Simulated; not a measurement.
# H4K2N2Ge2La2Ni2, r2SCAN +U: a self-consistent calculation at fixed positions

Program: an electronic-structure code (development build), plane waves with its own PAW datasets. The cell is a stack of two films. It was generated, and needn't be a real material.

## Input

Lengths are in Å, energies in eV and positions fractional. Keys for the starting density, mixing and convergence are left out.

```yaml
crystal:
  lattice:
    - [4.346422, -0.039969, 0.001654]
    - [-0.036865, 3.924186, -0.053785]
    - [0.005183, -0.182742, 13.365755]
  atoms:
    - { symbol: H, position: [0.36344, 0.195834, 0.171833] }
    - { symbol: H, position: [0.750562, 0.707159, 0.279036] }
    - { symbol: H, position: [0.757308, 0.122156, 0.283421] }
    - { symbol: H, position: [0.369993, 0.596295, 0.167318] }
    - { symbol: K, position: [0.258139, 0.393612, 0.361179] }
    - { symbol: K, position: [0.868336, 0.861137, 0.095768] }
    - { symbol: "N", position: [0.380335, 0.38013, 0.127544] }
    - { symbol: "N", position: [0.73259, 0.889813, 0.329362] }
    - { symbol: Ge, position: [0.163552, 0.781862, 0.835001] }
    - { symbol: Ge, position: [0.663922, 0.280185, 0.652339] }
    - { symbol: La, position: [0.161049, 0.766378, 0.585958] }
    - { symbol: La, position: [0.621209, 0.275497, 0.905505] }
    - { symbol: Ni, position: [0.62984, 0.785217, 0.74727] }
    - { symbol: Ni, position: [0.13245, 0.270369, 0.743977] }
kpoints:
  mp_grid: { grid: [4, 5, 2], shift: [0.0, 0.0, 0.0] }
magnetization:
  spin_polarized: false
scf:
  occupations: { method: cold, width: 0.0757 }
  lower_state_search: "off"
hamiltonian:
  pseudopotentials: { kind: paw }
  xc: r2scan
  hubbard:
    projectors: all-electron-ortho-atomic
    sites: [{ species: Ni, l: d, u: 5.27, j: 0.51 }]
basis:
  ecutwfc: 500
```

## Result

- Free energy: -36744.8687 eV per cell, -2624.6335 eV per atom (its zero depends on the PAW datasets)
- Energy extrapolated to zero smearing: -36744.8672 eV per cell
- Valence electrons: 118
- k-points at the start of the run: 22
- Spin: not polarised

Electrons near each atom are the smooth valence density's integral over a sphere (radii in Å: H 0.66, K 1.40, N 1.02, Ge 1.40, La 1.40, Ni 1.38). The spheres may overlap, only waves up to 11 Å⁻¹ are summed, and the values aren't ionic charges.

| Atom | Electrons |
|---|---|
| H 1 | 1.12 |
| H 2 | 1.07 |
| H 3 | 0.83 |
| H 4 | 1.03 |
| K 5 | 7.86 |
| K 6 | 7.88 |
| N 7 | 5.32 |
| N 8 | 5.14 |
| Ge 9 | 13.34 |
| Ge 10 | 13.28 |
| La 11 | 8.30 |
| La 12 | 8.29 |
| Ni 13 | 18.05 |
| Ni 14 | 18.07 |

Eigenvalues of the Hubbard occupation matrices (for one spin):

- Ni 13 3d: 0.88 0.89 0.90 0.91 0.94
- Ni 14 3d: 0.88 0.89 0.89 0.91 0.93

Long-wave Fourier components of the smooth valence density, as its integral over the cell times exp(-iG·r), in electrons:

| h k l | d, Å | Re | Im |
|---|---|---|---|
| 0 0 1 | 13.362 | 1.01 | 46.7 |
| 0 0 2 | 6.681 | -41.0 | -3.45 |
| 0 0 3 | 4.454 | 5.84 | -25.7 |
| 1 0 0 | 4.346 | -1.99 | -1.14 |
| 1 0 1 | 4.133 | 1.85 | 1.11 |
| 1 0 -1 | 4.132 | 0.19 | 0.00 |
| 0 1 0 | 3.923 | 0.49 | 0.35 |
| 0 1 -1 | 3.792 | 3.34 | 3.39 |
| 0 1 1 | 3.736 | 3.30 | 7.71 |
| 1 0 2 | 3.644 | 12.7 | 3.43 |
| 1 0 -2 | 3.642 | -9.68 | -2.40 |
| 0 1 -2 | 3.424 | 6.81 | -0.84 |
| 0 1 2 | 3.343 | -9.70 | 0.86 |
| 0 0 4 | 3.341 | -5.83 | -8.38 |

This state isn't known to be the ground state.
